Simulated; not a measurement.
# K2SeAlF6, r2SCAN with spin-orbit coupling: a self-consistent calculation at fixed positions

Program: an electronic-structure code (development build), plane waves with its own PAW datasets. The cell is a known structure type with other elements put in, at an estimated volume. It was generated, and needn't be a real material.

## Input

Lengths are in Å, energies in eV and positions fractional. Keys for the starting density, mixing and convergence are left out.

```yaml
crystal:
  lattice:
    - [0.0, 4.058183, 4.058183]
    - [4.058183, 0.0, 4.058183]
    - [4.058183, 4.058183, 0.0]
  atoms:
    - { symbol: K, position: [0.25, 0.25, 0.25] }
    - { symbol: K, position: [0.75, 0.75, 0.75] }
    - { symbol: Se, position: [0.5, 0.5, 0.5] }
    - { symbol: Al, position: [0.0, 0.0, 0.0] }
    - { symbol: F, position: [0.7689, 0.2311, 0.2311] }
    - { symbol: F, position: [0.2311, 0.7689, 0.2311] }
    - { symbol: F, position: [0.2311, 0.7689, 0.7689] }
    - { symbol: F, position: [0.7689, 0.2311, 0.7689] }
    - { symbol: F, position: [0.2311, 0.2311, 0.7689] }
    - { symbol: F, position: [0.7689, 0.7689, 0.2311] }
kpoints:
  mp_grid: { grid: [4, 4, 4], shift: [0.0, 0.0, 0.0] }
magnetization:
  noncollinear: true
  spin_orbit: true
scf:
  occupations: { method: fermi_dirac }
hamiltonian:
  pseudopotentials: { kind: paw_fr }
  xc: r2scan
basis:
  ecutwfc: 500
```

## Result

- Free energy: -13963.4334 eV per cell, -1396.3433 eV per atom (its zero depends on the PAW datasets)
- Energy extrapolated to zero smearing: -13963.3384 eV per cell
- Valence electrons: 79
- k-points at the start of the run: 8
- Spin: spinor wavefunctions, with every site's spin moment under 0.01 μB

Electrons near each atom are the smooth valence density's integral over a sphere (radii in Å: K 1.40, Se 1.40, Al 1.40, F 0.96). The spheres may overlap, only waves up to 11 Å⁻¹ are summed, and the values aren't ionic charges.

| Atom | Electrons |
|---|---|
| K 1 | 7.85 |
| K 2 | 7.85 |
| Se 3 | 14.94 |
| Al 4 | 3.77 |
| F 5 | 6.78 |
| F 6 | 6.78 |
| F 7 | 6.78 |
| F 8 | 6.78 |
| F 9 | 6.78 |
| F 10 | 6.78 |

Long-wave Fourier components of the smooth valence density, as its integral over the cell times exp(-iG·r), in electrons:

| h k l | d, Å | Re | Im |
|---|---|---|---|
| 0 0 1 | 4.686 | -7.45 | 0.00 |
| 0 1 0 | 4.686 | -7.45 | 0.00 |
| 1 0 0 | 4.686 | -7.45 | 0.00 |
| 1 1 1 | 4.686 | -7.45 | 0.00 |
| 0 1 1 | 4.058 | 13.8 | 0.00 |
| 1 0 1 | 4.058 | 13.8 | 0.00 |
| 1 1 0 | 4.058 | 13.8 | 0.00 |
| 0 1 -1 | 2.870 | 10.4 | 0.00 |
| 1 0 -1 | 2.870 | 10.4 | 0.00 |
| 1 1 2 | 2.870 | 10.4 | 0.00 |
| 1 2 1 | 2.870 | 10.4 | 0.00 |
| 1 -1 0 | 2.870 | 10.4 | 0.00 |
| 2 1 1 | 2.870 | 10.4 | 0.00 |
| 0 1 2 | 2.447 | -10.4 | 0.00 |

A later search on this cell and these settings reached a state 96 meV per atom lower, so the state above isn't the ground state.
